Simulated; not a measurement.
# MnBa2TeO6, a composed functional: a self-consistent calculation at fixed positions

Program: an electronic-structure code (development build), plane waves with its own PAW datasets. The cell is strained, with displaced atoms. It was generated, and needn't be a real material.

## Input

Lengths are in Å, energies in eV and positions fractional. Keys for the starting density, mixing and convergence are left out.

```yaml
crystal:
  lattice:
    - [2.906504, 1.677387, 4.783513]
    - [-2.921855, 1.704688, 4.783261]
    - [0.015968, -3.34638, 4.77076]
  atoms:
    - { symbol: Mn, position: [0.006812, 0.005433, 0.996973] }
    - { symbol: Ba, position: [0.249329, 0.255829, 0.249552] }
    - { symbol: Ba, position: [0.753574, 0.752129, 0.738855] }
    - { symbol: Te, position: [0.500536, 0.498077, 0.49392] }
    - { symbol: O, position: [0.732264, 0.742549, 0.268] }
    - { symbol: O, position: [0.260025, 0.739298, 0.738092] }
    - { symbol: O, position: [0.732943, 0.267179, 0.742155] }
    - { symbol: O, position: [0.731426, 0.26597, 0.269604] }
    - { symbol: O, position: [0.258171, 0.271061, 0.729755] }
    - { symbol: O, position: [0.273233, 0.740934, 0.248732] }
kpoints:
  mp_grid: { grid: [4, 4, 4], shift: [0.5, 0.0, 0.5] }
magnetization:
  spin_polarized: false
scf:
  occupations: { method: fermi_dirac, width: 0.018 }
  lower_state_search: "off"
hamiltonian:
  pseudopotentials: { kind: paw }
  xc:
    exchange: { pbe: { weight: 1.0, kappa: 0.552, mu: 0.1475 } }
    correlation: pbesol
basis:
  ecutwfc: 420
```

## Result

- Free energy: -25939.4614 eV per cell, -2593.9461 eV per atom (its zero depends on the PAW datasets)
- Energy extrapolated to zero smearing: -25939.4546 eV per cell
- Valence electrons: 87
- k-points at the start of the run: 32
- Spin: not polarised

Electrons near each atom are the smooth valence density's integral over a sphere (radii in Å: Mn 1.40, Ba 1.40, Te 1.40, O 0.95). The spheres may overlap, only waves up to 11 Å⁻¹ are summed, and the values aren't ionic charges.

| Atom | Electrons |
|---|---|
| Mn 1 | 14.27 |
| Ba 2 | 7.38 |
| Ba 3 | 7.38 |
| Te 4 | 15.21 |
| O 5 | 5.67 |
| O 6 | 5.66 |
| O 7 | 5.66 |
| O 8 | 5.73 |
| O 9 | 5.70 |
| O 10 | 5.69 |

Long-wave Fourier components of the smooth valence density, as the integral over the cell of the density times exp(-iG·r), in electrons:

| h k l | d, Å | Re | Im |
|---|---|---|---|
| 0 1 0 | 4.780 | -2.57 | -0.47 |
| 1 1 1 | 4.779 | -1.51 | -1.22 |
| 1 0 0 | 4.745 | -2.70 | -0.52 |
| 0 0 1 | 4.745 | -2.63 | -0.21 |
| 1 0 1 | 4.132 | 23.0 | 0.13 |
| 1 1 0 | 4.131 | 23.0 | -0.68 |
| 0 1 1 | 4.109 | 23.1 | 0.34 |
| 1 2 1 | 2.929 | 16.9 | -0.24 |
| 0 1 -1 | 2.922 | 17.0 | -0.20 |
| 2 1 1 | 2.921 | 16.9 | -0.47 |
| 1 -1 0 | 2.914 | 17.0 | 0.08 |
| 1 1 2 | 2.914 | 16.8 | 0.85 |
| 1 0 -1 | 2.898 | 16.8 | -2.36 |
| 1 2 0 | 2.498 | 2.49 | -1.28 |

This state isn't known to be the ground state. Spin polarisation was switched off, and a magnetic state may lie much lower.
